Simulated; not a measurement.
# O9B6, a composed functional: a self-consistent calculation at fixed positions

Program: an electronic-structure code (development build), plane waves with its own PAW datasets. The cell matches entry 1510796 of the Crystallography Open Database, at 1.032 times its volume per atom.

## Input

Lengths are in Å, energies in eV and positions fractional. Keys for the starting density, mixing and convergence are left out.

```yaml
crystal:
  lattice:
    - [4.38158881, 0.0, 0.0]
    - [-2.1907944, 3.79456424, 0.0]
    - [0.0, 0.0, 8.42777254]
  atoms:
    - { symbol: O, position: [0.6009, 0.1477, 0.1282] }
    - { symbol: O, position: [0.8523, 0.4532, 0.46153] }
    - { symbol: O, position: [0.5468, 0.3991, 0.79487] }
    - { symbol: O, position: [0.1477, 0.6009, 0.8718] }
    - { symbol: O, position: [0.4532, 0.8523, 0.53847] }
    - { symbol: O, position: [0.3991, 0.5468, 0.20513] }
    - { symbol: O, position: [0.1607, 0.0, 0.3333] }
    - { symbol: O, position: [0.0, 0.1607, 0.66663] }
    - { symbol: O, position: [0.8393, 0.8393, 0.99997] }
    - { symbol: B, position: [0.3954, 0.2299, 0.2244] }
    - { symbol: B, position: [0.7701, 0.1655, 0.55773] }
    - { symbol: B, position: [0.8345, 0.6046, 0.89107] }
    - { symbol: B, position: [0.2299, 0.3954, 0.7756] }
    - { symbol: B, position: [0.1655, 0.7701, 0.44227] }
    - { symbol: B, position: [0.6046, 0.8345, 0.10893] }
kpoints:
  mp_grid: { grid: [5, 5, 2], shift: [0.0, 0.0, 0.0] }
magnetization:
  spin_polarized: false
scf:
  occupations: { method: fermi_dirac }
  lower_state_search: "off"
hamiltonian:
  pseudopotentials: { kind: paw }
  xc:
    exchange: { pbe: { weight: 1.0, kappa: 1.179, mu: 0.2007 } }
    correlation: lda
basis:
  ecutwfc: 420
```

## Result

- Free energy: -6146.5650 eV per cell, -409.7710 eV per atom (its zero depends on the PAW datasets)
- Energy extrapolated to zero smearing: -6146.5650 eV per cell
- Valence electrons: 72
- k-points at the start of the run: 10
- Spin: not polarised

Electrons near each atom are the smooth valence density's integral over a sphere (radii in Å: O 0.95, B 1.15). The spheres may overlap, only waves up to 11 Å⁻¹ are summed, and the values aren't ionic charges.

| Atom | Electrons |
|---|---|
| O 1 | 6.05 |
| O 2 | 6.05 |
| O 3 | 6.05 |
| O 4 | 6.05 |
| O 5 | 6.05 |
| O 6 | 6.05 |
| O 7 | 6.08 |
| O 8 | 6.08 |
| O 9 | 6.08 |
| B 10 | 5.15 |
| B 11 | 5.15 |
| B 12 | 5.15 |
| B 13 | 5.15 |
| B 14 | 5.15 |
| B 15 | 5.15 |

Long-wave Fourier components of the smooth valence density, as its integral over the cell times exp(-iG·r), in electrons:

| h k l | d, Å | Re | Im |
|---|---|---|---|
| 0 1 0 | 3.795 | -1.89 | 0.00 |
| 1 0 0 | 3.795 | -1.89 | 0.00 |
| 1 -1 0 | 3.795 | -1.89 | 0.00 |
| 0 1 1 | 3.460 | -1.62 | -2.81 |
| 0 1 -1 | 3.460 | -5.93 | 10.3 |
| 1 0 1 | 3.460 | -5.94 | 10.3 |
| 1 0 -1 | 3.460 | -1.62 | -2.81 |
| 1 -1 1 | 3.460 | 3.25 | 0.00 |
| 1 -1 -1 | 3.460 | 11.9 | 0.00 |
| 0 1 2 | 2.820 | -0.95 | 1.64 |
| 0 1 -2 | 2.820 | 11.3 | 19.5 |
| 1 0 2 | 2.820 | 11.3 | 19.5 |
| 1 0 -2 | 2.820 | -0.95 | 1.65 |
| 1 -1 2 | 2.820 | 1.90 | 0.00 |

This state isn't known to be the ground state.
